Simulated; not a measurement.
# Rh4K2O6, PBE: a self-consistent calculation at fixed positions

Program: an electronic-structure code (development build), plane waves with its own PAW datasets. The cell is a known structure type with other elements put in, at an estimated volume. It was generated, and needn't be a real material.

## Input

Lengths are in Å, energies in eV and positions fractional. Keys for the starting density, mixing and convergence are left out.

```yaml
crystal:
  lattice:
    - [2.98587, 5.171677, 0.0]
    - [-2.98587, 5.171677, 0.0]
    - [-2.98587, 1.723889, 6.154639]
  atoms:
    - { symbol: Rh, position: [0.0, 0.5, 0.0] }
    - { symbol: Rh, position: [0.5, 0.0, 0.0] }
    - { symbol: Rh, position: [0.5, 0.5, 0.0] }
    - { symbol: Rh, position: [0.0, 0.0, 0.0] }
    - { symbol: K, position: [0.1686, 0.6628, 0.5058] }
    - { symbol: K, position: [0.8314, 0.3372, 0.4942] }
    - { symbol: O, position: [0.1224, 0.7552, 0.8497] }
    - { symbol: O, position: [0.1224, 0.2727, 0.8497] }
    - { symbol: O, position: [0.6049, 0.2727, 0.8497] }
    - { symbol: O, position: [0.8776, 0.2448, 0.1503] }
    - { symbol: O, position: [0.3951, 0.7273, 0.1503] }
    - { symbol: O, position: [0.8776, 0.7273, 0.1503] }
kpoints:
  mp_grid: { grid: [4, 4, 3], shift: [0.0, 0.5, 0.5] }
magnetization:
  spin_polarized: false
scf:
  occupations: { method: fermi_dirac }
  lower_state_search: "off"
hamiltonian:
  pseudopotentials: { kind: paw }
  xc: pbe
basis:
  ecutwfc: 420
```

## Result

- Free energy: -32086.9305 eV per cell, -2673.9109 eV per atom (its zero depends on the PAW datasets)
- Energy extrapolated to zero smearing: -32086.8375 eV per cell
- Valence electrons: 122
- k-points at the start of the run: 16
- Spin: not polarised

Electrons near each atom are the smooth valence density's integral over a sphere (radii in Å: Rh 1.40, K 1.40, O 0.95). The spheres may overlap, only waves up to 11 Å⁻¹ are summed, and the values aren't ionic charges.

| Atom | Electrons |
|---|---|
| Rh 1 | 16.94 |
| Rh 2 | 16.94 |
| Rh 3 | 16.94 |
| Rh 4 | 16.94 |
| K 5 | 7.88 |
| K 6 | 7.88 |
| O 7 | 5.77 |
| O 8 | 5.77 |
| O 9 | 5.77 |
| O 10 | 5.77 |
| O 11 | 5.77 |
| O 12 | 5.77 |

Long-wave Fourier components of the smooth valence density, as its integral over the cell times exp(-iG·r), in electrons:

| h k l | d, Å | Re | Im |
|---|---|---|---|
| 0 0 1 | 6.155 | 64.7 | 0.00 |
| 1 1 0 | 4.980 | 13.8 | 0.00 |
| 0 1 1 | 4.980 | 13.8 | 0.00 |
| 1 0 0 | 4.980 | 13.8 | 0.00 |
| 1 0 -1 | 4.512 | -9.64 | 0.00 |
| 1 1 1 | 4.512 | -9.64 | 0.00 |
| 0 1 0 | 4.512 | -9.65 | 0.00 |
| 0 1 2 | 3.444 | 4.25 | 0.00 |
| 1 1 -1 | 3.444 | 4.25 | 0.00 |
| 1 0 1 | 3.444 | 4.25 | 0.00 |
| 0 0 2 | 3.077 | 44.3 | 0.00 |
| 1 0 -2 | 3.005 | -2.64 | 0.00 |
| 0 1 -1 | 3.005 | -2.64 | 0.00 |
| 1 1 2 | 3.005 | -2.64 | 0.00 |

This state isn't known to be the ground state.
